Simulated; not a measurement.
# Bi2Cd2Br2S4BaRuDy2O5, PBE: a self-consistent calculation at fixed positions

Program: an electronic-structure code (development build), plane waves with its own PAW datasets. The cell is a stack of two films. It was generated, and needn't be a real material.

## Input

Lengths are in Å, energies in eV and positions fractional. Keys for the starting density, mixing and convergence are left out.

```yaml
crystal:
  lattice:
    - [6.806016, -0.123029, -0.072523]
    - [-1.0749, -3.707863, -0.052775]
    - [-0.168143, 0.27155, 16.423941]
  atoms:
    - { symbol: Bi, position: [0.112751, 0.772709, 0.303426] }
    - { symbol: Bi, position: [0.971685, 0.223564, 0.553992] }
    - { symbol: Cd, position: [0.574669, 0.54424, 0.42372] }
    - { symbol: Cd, position: [0.542228, 0.478163, 0.106658] }
    - { symbol: Br, position: [0.816266, 0.0967, 0.145269] }
    - { symbol: Br, position: [0.266922, 0.849182, 0.056133] }
    - { symbol: S, position: [0.408423, 0.42853, 0.270863] }
    - { symbol: S, position: [0.739841, 0.599292, 0.574238] }
    - { symbol: S, position: [0.239147, 0.836311, 0.458865] }
    - { symbol: S, position: [0.852453, 0.163546, 0.379692] }
    - { symbol: Ba, position: [0.384967, 0.239172, 0.725242] }
    - { symbol: Ru, position: [0.577903, 0.809696, 0.874508] }
    - { symbol: Dy, position: [0.254701, 0.164317, 0.936693] }
    - { symbol: Dy, position: [0.907584, 0.506515, 0.818713] }
    - { symbol: O, position: [0.739949, 0.941314, 0.754613] }
    - { symbol: O, position: [0.917124, 0.01075, 0.914454] }
    - { symbol: O, position: [0.037919, 0.634552, 0.691063] }
    - { symbol: O, position: [0.258927, 0.673194, 0.847264] }
    - { symbol: O, position: [0.593794, 0.352127, 0.873989] }
kpoints:
  mp_grid: { grid: [3, 5, 2], shift: [0.5, 0.0, 0.0] }
magnetization:
  spin_polarized: false
scf:
  occupations: { method: fermi_dirac }
  lower_state_search: "off"
hamiltonian:
  pseudopotentials: { kind: paw }
  xc: pbe
basis:
  ecutwfc: 420
```

## Result

- Free energy: -86353.8182 eV per cell, -4544.9378 eV per atom (its zero depends on the PAW datasets)
- Energy extrapolated to zero smearing: -86353.0491 eV per cell
- Valence electrons: 204
- k-points at the start of the run: 16
- Spin: not polarised

Electrons near each atom are the smooth valence density's integral over a sphere (radii in Å: Bi 1.40, Cd 1.40, Br 1.40, S 1.32, Ba 1.40, Ru 1.40, Dy 1.40, O 0.95). The spheres may overlap, only waves up to 11 Å⁻¹ are summed, and the values aren't ionic charges.

| Atom | Electrons |
|---|---|
| Bi 1 | 12.62 |
| Bi 2 | 12.72 |
| Cd 3 | 18.57 |
| Cd 4 | 18.61 |
| Br 5 | 6.06 |
| Br 6 | 6.31 |
| S 7 | 5.21 |
| S 8 | 5.40 |
| S 9 | 5.21 |
| S 10 | 5.24 |
| Ba 11 | 7.35 |
| Ru 12 | 15.51 |
| Dy 13 | 18.20 |
| Dy 14 | 17.95 |
| O 15 | 5.49 |
| O 16 | 5.57 |
| O 17 | 5.48 |
| O 18 | 5.64 |
| O 19 | 5.81 |

Long-wave Fourier components of the smooth valence density, as its integral over the cell times exp(-iG·r), in electrons:

| h k l | d, Å | Re | Im |
|---|---|---|---|
| 0 0 1 | 16.414 | 20.5 | 23.0 |
| 0 0 2 | 8.207 | 4.58 | 44.4 |
| 1 0 0 | 6.569 | -9.55 | 6.19 |
| 1 0 -1 | 6.161 | -10.0 | -28.0 |
| 1 0 1 | 6.038 | -26.4 | 4.48 |
| 0 0 3 | 5.471 | -29.1 | -4.05 |
| 1 0 -2 | 5.203 | -17.5 | -3.63 |
| 1 0 2 | 5.057 | -9.10 | -7.60 |
| 1 0 -3 | 4.266 | -10.1 | -57.4 |
| 1 0 3 | 4.145 | 28.4 | -2.81 |
| 0 0 4 | 4.104 | -34.1 | -7.14 |
| 0 1 0 | 3.725 | -24.9 | 3.31 |
| 1 -1 0 | 3.680 | 23.0 | -12.7 |
| 0 1 -1 | 3.659 | 5.76 | -10.4 |

This state isn't known to be the ground state.
